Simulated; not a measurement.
# Ge2Ru2Lu, PBE: a self-consistent calculation at fixed positions

Program: an electronic-structure code (development build), plane waves with its own PAW datasets. The cell is a known structure type with other elements put in, then strained and with its atoms displaced. It was generated, and needn't be a real material.

## Input

Lengths are in Å, energies in eV and positions fractional. Keys for the starting density, mixing and convergence are left out.

```yaml
crystal:
  lattice:
    - [0.064059, 4.449334, -0.11252]
    - [4.332528, 0.064059, -0.008411]
    - [2.208062, 2.387381, -5.017631]
  atoms:
    - { symbol: Ge, position: [0.372472, 0.348277, 0.224869] }
    - { symbol: Ge, position: [0.624473, 0.64014, 0.72843] }
    - { symbol: Ru, position: [0.759307, 0.245778, 0.492184] }
    - { symbol: Ru, position: [0.228546, 0.756706, 0.507734] }
    - { symbol: Lu, position: [0.020732, 0.010608, 0.006913] }
kpoints:
  mp_grid: { grid: [5, 5, 4], shift: [0.0, 0.0, 0.0] }
magnetization:
  spin_polarized: false
scf:
  occupations: { method: fermi_dirac }
  lower_state_search: "off"
hamiltonian:
  pseudopotentials: { kind: paw }
  xc: pbe
basis:
  ecutwfc: 420
```

## Result

- Free energy: -35081.8251 eV per cell, -7016.3650 eV per atom (its zero depends on the PAW datasets)
- Energy extrapolated to zero smearing: -35081.7784 eV per cell
- Valence electrons: 85
- k-points at the start of the run: 51
- Spin: not polarised

Electrons near each atom are the smooth valence density's integral over a sphere (radii in Å: Ge 1.40, Ru 1.40, Lu 1.40). The spheres may overlap, only waves up to 11 Å⁻¹ are summed, and the values aren't ionic charges.

| Atom | Electrons |
|---|---|
| Ge 1 | 13.24 |
| Ge 2 | 13.39 |
| Ru 3 | 15.16 |
| Ru 4 | 15.16 |
| Lu 5 | 22.67 |

Long-wave Fourier components of the smooth valence density, as its integral over the cell times exp(-iG·r), in electrons:

| h k l | d, Å | Re | Im |
|---|---|---|---|
| 0 0 1 | 4.952 | -4.96 | -0.89 |
| 1 0 1 | 4.135 | 2.47 | -6.02 |
| 1 0 0 | 3.978 | 6.20 | -2.63 |
| 0 1 1 | 3.972 | 0.05 | -5.37 |
| 0 1 0 | 3.964 | 6.93 | -1.81 |
| 1 1 1 | 3.147 | 16.2 | -1.06 |
| 1 -1 0 | 3.058 | 17.2 | -2.53 |
| 1 0 2 | 2.718 | 27.7 | 0.25 |
| 1 1 2 | 2.704 | 35.5 | -3.00 |
| 1 -1 1 | 2.641 | 30.6 | -1.13 |
| 0 1 2 | 2.629 | 27.7 | 0.97 |
| 0 1 -1 | 2.622 | 29.8 | -1.90 |
| 1 1 0 | 2.611 | 29.6 | -2.71 |
| 1 0 -1 | 2.587 | 25.4 | -3.12 |

This state isn't known to be the ground state.
